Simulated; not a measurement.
# Ho2S2, a composed functional: a self-consistent calculation at fixed positions

Program: an electronic-structure code (development build), plane waves with its own PAW datasets. The cell is strained, with displaced atoms. It was generated, and needn't be a real material.

## Input

Lengths are in Å, energies in eV and positions fractional. Keys for the starting density, mixing and convergence are left out.

```yaml
crystal:
  lattice:
    - [2.603549, 2.736755, 0.002668]
    - [2.65499, -2.785789, 0.018379]
    - [-0.014846, 0.060925, -22.189218]
  atoms:
    - { symbol: Ho, position: [0.017621, 0.937501, 0.819269] }
    - { symbol: Ho, position: [0.017124, 0.033368, 0.176183] }
    - { symbol: S, position: [0.427256, 0.477484, 0.802127] }
    - { symbol: S, position: [0.50917, 0.426423, 0.198438] }
kpoints:
  mp_grid: { grid: [5, 5, 1], shift: [0.5, 0.0, 0.5] }
magnetization:
  spin_polarized: false
scf:
  occupations: { method: fermi_dirac }
  lower_state_search: "off"
hamiltonian:
  pseudopotentials: { kind: paw }
  xc:
    exchange: { pbe: { weight: 1.0, kappa: 0.708, mu: 0.184 } }
    correlation: pbe
basis:
  ecutwfc: 420
```

## Result

- Free energy: -24333.5387 eV per cell, -6083.3847 eV per atom (its zero depends on the PAW datasets)
- Energy extrapolated to zero smearing: -24332.8323 eV per cell
- Valence electrons: 54
- k-points at the start of the run: 13
- Spin: not polarised

Electrons near each atom are the smooth valence density's integral over a sphere (radii in Å: Ho 1.40, S 1.32). The spheres may overlap, only waves up to 11 Å⁻¹ are summed, and the values aren't ionic charges.

| Atom | Electrons |
|---|---|
| Ho 1 | 19.09 |
| Ho 2 | 19.10 |
| S 3 | 5.48 |
| S 4 | 5.48 |

Long-wave Fourier components of the smooth valence density, as its integral over the cell times exp(-iG·r), in electrons:

| h k l | d, Å | Re | Im |
|---|---|---|---|
| 0 0 1 | 22.189 | 21.8 | 0.25 |
| 0 0 2 | 11.094 | -34.2 | -0.67 |
| 0 0 3 | 7.396 | -46.2 | -1.55 |
| 0 0 4 | 5.547 | -5.48 | -0.50 |
| 0 0 5 | 4.438 | 34.8 | 1.79 |
| 0 1 0 | 3.844 | 22.4 | 0.41 |
| 0 1 -1 | 3.792 | 19.9 | 1.27 |
| 0 1 1 | 3.783 | 1.08 | -0.62 |
| 1 0 0 | 3.773 | 23.5 | -4.87 |
| 1 0 1 | 3.720 | 12.8 | -1.36 |
| 1 0 -1 | 3.719 | 9.12 | -2.49 |
| 0 0 6 | 3.698 | 30.9 | 2.40 |
| 0 1 -2 | 3.640 | -4.94 | 1.26 |
| 0 1 2 | 3.624 | -20.3 | -1.56 |

This state isn't known to be the ground state.
